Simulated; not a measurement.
# Br4Zn8N4, PBE: a self-consistent calculation at fixed positions

Program: an electronic-structure code (development build), plane waves with its own PAW datasets. The cell is disordered. It was generated, and needn't be a real material.

## Input

Lengths are in Å, energies in eV and positions fractional. Keys for the starting density, mixing and convergence are left out.

```yaml
crystal:
  lattice:
    - [5.926362, -0.01828, 0.41271]
    - [0.397857, 6.689957, -0.066387]
    - [-1.389742, 1.004266, 7.299181]
  atoms:
    - { symbol: Br, position: [0.818495, 0.408512, 0.236764] }
    - { symbol: Br, position: [0.173197, 0.416893, 0.579579] }
    - { symbol: Br, position: [0.998412, 0.81171, 0.97007] }
    - { symbol: Br, position: [0.825037, 0.502373, 0.785952] }
    - { symbol: Zn, position: [0.258137, 0.541826, 0.228766] }
    - { symbol: Zn, position: [0.621582, 0.805895, 0.512483] }
    - { symbol: Zn, position: [0.554722, 0.70211, 0.999073] }
    - { symbol: Zn, position: [0.722615, 0.016892, 0.177601] }
    - { symbol: Zn, position: [0.348583, 0.092474, 0.901502] }
    - { symbol: Zn, position: [0.069495, 0.818402, 0.432101] }
    - { symbol: Zn, position: [0.333831, 0.131577, 0.328641] }
    - { symbol: Zn, position: [0.921227, 0.088605, 0.663314] }
    - { symbol: "N", position: [0.272494, 0.475112, 0.89267] }
    - { symbol: "N", position: [0.654071, 0.368128, 0.517704] }
    - { symbol: "N", position: [0.322899, 0.815234, 0.712453] }
    - { symbol: "N", position: [0.06204, 0.286447, 0.029993] }
kpoints:
  mp_grid: { grid: [3, 3, 3], shift: [0.0, 0.0, 0.5] }
magnetization:
  spin_polarized: false
scf:
  occupations: { method: fermi_dirac }
  lower_state_search: "off"
hamiltonian:
  pseudopotentials: { kind: paw }
  xc: pbe
basis:
  ecutwfc: 420
```

## Result

- Free energy: -39203.9008 eV per cell, -2450.2438 eV per atom (its zero depends on the PAW datasets)
- Energy extrapolated to zero smearing: -39203.7688 eV per cell
- Valence electrons: 144
- k-points at the start of the run: 14
- Spin: not polarised

Electrons near each atom are the smooth valence density's integral over a sphere (radii in Å: Br 1.40, Zn 1.40, N 1.02). The spheres may overlap, only waves up to 11 Å⁻¹ are summed, and the values aren't ionic charges.

| Atom | Electrons |
|---|---|
| Br 1 | 5.98 |
| Br 2 | 6.03 |
| Br 3 | 6.03 |
| Br 4 | 5.99 |
| Zn 5 | 10.97 |
| Zn 6 | 10.89 |
| Zn 7 | 10.97 |
| Zn 8 | 10.96 |
| Zn 9 | 10.88 |
| Zn 10 | 11.00 |
| Zn 11 | 10.91 |
| Zn 12 | 10.86 |
| N 13 | 4.28 |
| N 14 | 4.29 |
| N 15 | 4.34 |
| N 16 | 4.33 |

Long-wave Fourier components of the smooth valence density, as its integral over the cell times exp(-iG·r), in electrons:

| h k l | d, Å | Re | Im |
|---|---|---|---|
| 0 0 1 | 7.391 | -0.76 | -7.46 |
| 0 1 0 | 6.643 | 10.9 | 7.60 |
| 1 0 0 | 5.885 | -0.93 | -8.07 |
| 0 1 1 | 5.267 | -6.18 | -0.59 |
| 1 0 -1 | 4.913 | -6.26 | -9.26 |
| 0 1 -1 | 4.669 | -5.35 | -4.45 |
| 1 1 0 | 4.566 | -7.77 | 0.28 |
| 1 0 1 | 4.347 | -11.2 | 0.90 |
| 1 -1 0 | 4.260 | 5.37 | 13.4 |
| 1 -1 -1 | 3.992 | -1.43 | 2.51 |
| 1 1 -1 | 3.909 | -27.4 | -9.96 |
| 1 1 1 | 3.860 | 10.0 | -0.56 |
| 0 0 2 | 3.696 | 6.71 | 3.02 |
| 1 -1 1 | 3.449 | 2.39 | 11.8 |

This state isn't known to be the ground state.
